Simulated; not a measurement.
# Cd8P12I4Ga, a composed functional: a self-consistent calculation at fixed positions

Program: an electronic-structure code (development build), plane waves with its own PAW datasets. The cell is a crystal's, with a point defect. It was generated, and needn't be a real material. It carries a charge of -1 e.

## Input

Lengths are in Å, energies in eV and positions fractional. Keys for the starting density, mixing and convergence are left out.

```yaml
crystal:
  lattice:
    - [8.127908, 9.437071, 0.266077]
    - [4.288574, -4.9169, -0.076565]
    - [1.245547, -0.197101, -7.345902]
  atoms:
    - { symbol: Cd, position: [0.072325, 0.853578, 0.00063] }
    - { symbol: Cd, position: [0.582873, 0.876766, 0.007492] }
    - { symbol: Cd, position: [0.425218, 0.147807, 0.499284] }
    - { symbol: Cd, position: [0.922478, 0.149865, 0.490545] }
    - { symbol: Cd, position: [0.321391, 0.375141, 0.924923] }
    - { symbol: Cd, position: [0.821622, 0.355268, 0.929504] }
    - { symbol: Cd, position: [0.17303, 0.650149, 0.434312] }
    - { symbol: Cd, position: [0.679697, 0.655079, 0.428704] }
    - { symbol: P, position: [0.103484, 0.106259, 0.681049] }
    - { symbol: P, position: [0.592767, 0.107462, 0.669971] }
    - { symbol: P, position: [0.051266, 0.179232, 0.181055] }
    - { symbol: P, position: [0.557844, 0.190427, 0.180621] }
    - { symbol: P, position: [0.015862, 0.444506, 0.956074] }
    - { symbol: P, position: [0.517206, 0.454759, 0.961548] }
    - { symbol: P, position: [0.221457, 0.029091, 0.453159] }
    - { symbol: P, position: [0.731618, 0.037947, 0.458262] }
    - { symbol: P, position: [0.225489, 0.337617, 0.229892] }
    - { symbol: P, position: [0.716906, 0.355241, 0.224897] }
    - { symbol: P, position: [0.175877, 0.420351, 0.742922] }
    - { symbol: P, position: [0.668759, 0.412187, 0.731526] }
    - { symbol: I, position: [0.301935, 0.867806, 0.94512] }
    - { symbol: I, position: [0.805314, 0.854445, 0.932619] }
    - { symbol: I, position: [0.429546, 0.592369, 0.444875] }
    - { symbol: I, position: [0.933754, 0.626797, 0.432076] }
    - { symbol: Ga, position: [0.318383, 0.905687, 0.269701] }
kpoints:
  mp_grid: { grid: [2, 3, 3], shift: [0.5, 0.0, 0.5] }
magnetization:
  spin_polarized: false
scf:
  occupations: { method: fermi_dirac, width: 0.064 }
  lower_state_search: "off"
hamiltonian:
  pseudopotentials: { kind: paw }
  xc: { exchange: r2scan, correlation: pbe }
total_charge: -1
basis:
  ecutwfc: 500
```

## Result

- Free energy: -109143.9478 eV per cell, -4365.7579 eV per atom (its zero depends on the PAW datasets)
- Energy extrapolated to zero smearing: -109143.9080 eV per cell
- Valence electrons: 302
- k-points at the start of the run: 9
- Spin: not polarised

Electrons near each atom are the smooth valence density's integral over a sphere (radii in Å: Cd 1.40, P 1.39, I 1.40, Ga 1.40). The spheres may overlap, only waves up to 11 Å⁻¹ are summed, and the values aren't ionic charges.

| Atom | Electrons |
|---|---|
| Cd 1 | 18.68 |
| Cd 2 | 18.68 |
| Cd 3 | 18.78 |
| Cd 4 | 18.72 |
| Cd 5 | 18.96 |
| Cd 6 | 18.86 |
| Cd 7 | 18.92 |
| Cd 8 | 18.74 |
| P 9 | 4.62 |
| P 10 | 4.62 |
| P 11 | 4.50 |
| P 12 | 4.66 |
| P 13 | 4.49 |
| P 14 | 4.46 |
| P 15 | 4.96 |
| P 16 | 4.51 |
| P 17 | 4.54 |
| P 18 | 4.60 |
| P 19 | 4.66 |
| P 20 | 4.61 |
| I 21 | 15.23 |
| I 22 | 15.15 |
| I 23 | 15.15 |
| I 24 | 15.14 |
| Ga 25 | 12.57 |

Long-wave Fourier components of the smooth valence density, as the integral over the cell of the density times exp(-iG·r), in electrons:

| h k l | d, Å | Re | Im |
|---|---|---|---|
| 1 0 0 | 12.281 | -3.75 | -10.4 |
| 0 0 1 | 7.349 | -1.65 | -13.5 |
| 1 0 1 | 6.572 | -7.82 | 6.13 |
| 0 1 0 | 6.383 | 4.90 | 21.7 |
| 2 0 0 | 6.141 | -17.4 | 23.2 |
| 1 0 -1 | 6.070 | 10.2 | -1.65 |
| 1 -1 0 | 6.057 | -8.73 | -7.64 |
| 1 1 0 | 5.338 | 2.29 | -3.57 |
| 0 1 1 | 5.231 | 44.4 | 4.50 |
| 2 0 1 | 4.935 | -31.3 | -16.2 |
| 1 -1 -1 | 4.924 | 5.02 | -7.47 |
| 2 -1 0 | 4.810 | -26.2 | 8.07 |
| 1 1 1 | 4.708 | -12.3 | -0.50 |
| 2 0 -1 | 4.517 | -14.6 | -3.76 |

This state isn't known to be the ground state.
